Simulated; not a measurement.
# Pb4Mg4Ba2, r2SCAN: a self-consistent calculation at fixed positions

Program: an electronic-structure code (development build), plane waves with its own PAW datasets. The cell is strained, with displaced atoms. It was generated, and needn't be a real material.

## Input

Lengths are in Å, energies in eV and positions fractional. Keys for the starting density, mixing and convergence are left out.

```yaml
crystal:
  lattice:
    - [5.048315, 0.000874, 0.011272]
    - [0.000874, 5.103039, -0.001235]
    - [0.0273, -0.002991, 11.968143]
  atoms:
    - { symbol: Pb, position: [0.954649, 0.515992, 0.869812] }
    - { symbol: Pb, position: [0.467941, 0.043718, 0.14586] }
    - { symbol: Mg, position: [0.027788, 0.996586, 0.020748] }
    - { symbol: Mg, position: [0.485161, 0.517934, 0.979668] }
    - { symbol: Mg, position: [0.986478, 0.543532, 0.637823] }
    - { symbol: Mg, position: [0.475641, 0.953905, 0.368381] }
    - { symbol: Ba, position: [0.998622, 0.494158, 0.236688] }
    - { symbol: Ba, position: [0.523503, 0.945978, 0.74092] }
    - { symbol: Pb, position: [0.988344, 0.065443, 0.498462] }
    - { symbol: Pb, position: [0.497514, 0.469835, 0.517208] }
kpoints:
  mp_grid: { grid: [4, 4, 2], shift: [0.0, 0.5, 0.0] }
magnetization:
  spin_polarized: false
scf:
  occupations: { method: fermi_dirac }
  lower_state_search: "off"
hamiltonian:
  pseudopotentials: { kind: paw }
  xc: r2scan
basis:
  ecutwfc: 500
```

## Result

- Free energy: -67322.0473 eV per cell, -6732.2047 eV per atom (its zero depends on the PAW datasets)
- Energy extrapolated to zero smearing: -67322.0055 eV per cell
- Valence electrons: 116
- k-points at the start of the run: 16
- Spin: not polarised

Electrons near each atom are the smooth valence density's integral over a sphere (radii in Å: Pb 1.40, Mg 1.40, Ba 1.40). The spheres may overlap, only waves up to 11 Å⁻¹ are summed, and the values aren't ionic charges.

| Atom | Electrons |
|---|---|
| Pb 1 | 12.24 |
| Pb 2 | 12.25 |
| Mg 3 | 8.84 |
| Mg 4 | 8.84 |
| Mg 5 | 8.95 |
| Mg 6 | 8.90 |
| Ba 7 | 7.34 |
| Ba 8 | 7.36 |
| Pb 9 | 12.12 |
| Pb 10 | 12.14 |

Long-wave Fourier components of the smooth valence density, as its integral over the cell times exp(-iG·r), in electrons:

| h k l | d, Å | Re | Im |
|---|---|---|---|
| 0 0 1 | 11.968 | -2.73 | 0.70 |
| 0 0 2 | 5.984 | 20.0 | -3.93 |
| 0 1 0 | 5.103 | -1.43 | -0.57 |
| 1 0 0 | 5.048 | -0.19 | -0.31 |
| 0 1 -1 | 4.695 | 3.87 | 22.7 |
| 0 1 1 | 4.693 | -6.61 | -16.5 |
| 1 0 1 | 4.659 | -4.72 | 11.2 |
| 1 0 -1 | 4.644 | 7.82 | -14.6 |
| 0 0 3 | 3.989 | -7.83 | 4.31 |
| 0 1 -2 | 3.884 | 2.59 | -0.93 |
| 0 1 2 | 3.882 | -5.20 | -10.7 |
| 1 0 2 | 3.867 | -1.49 | -1.25 |
| 1 0 -2 | 3.850 | 4.05 | -2.58 |
| 1 1 0 | 3.590 | -8.56 | -6.35 |

This state isn't known to be the ground state.
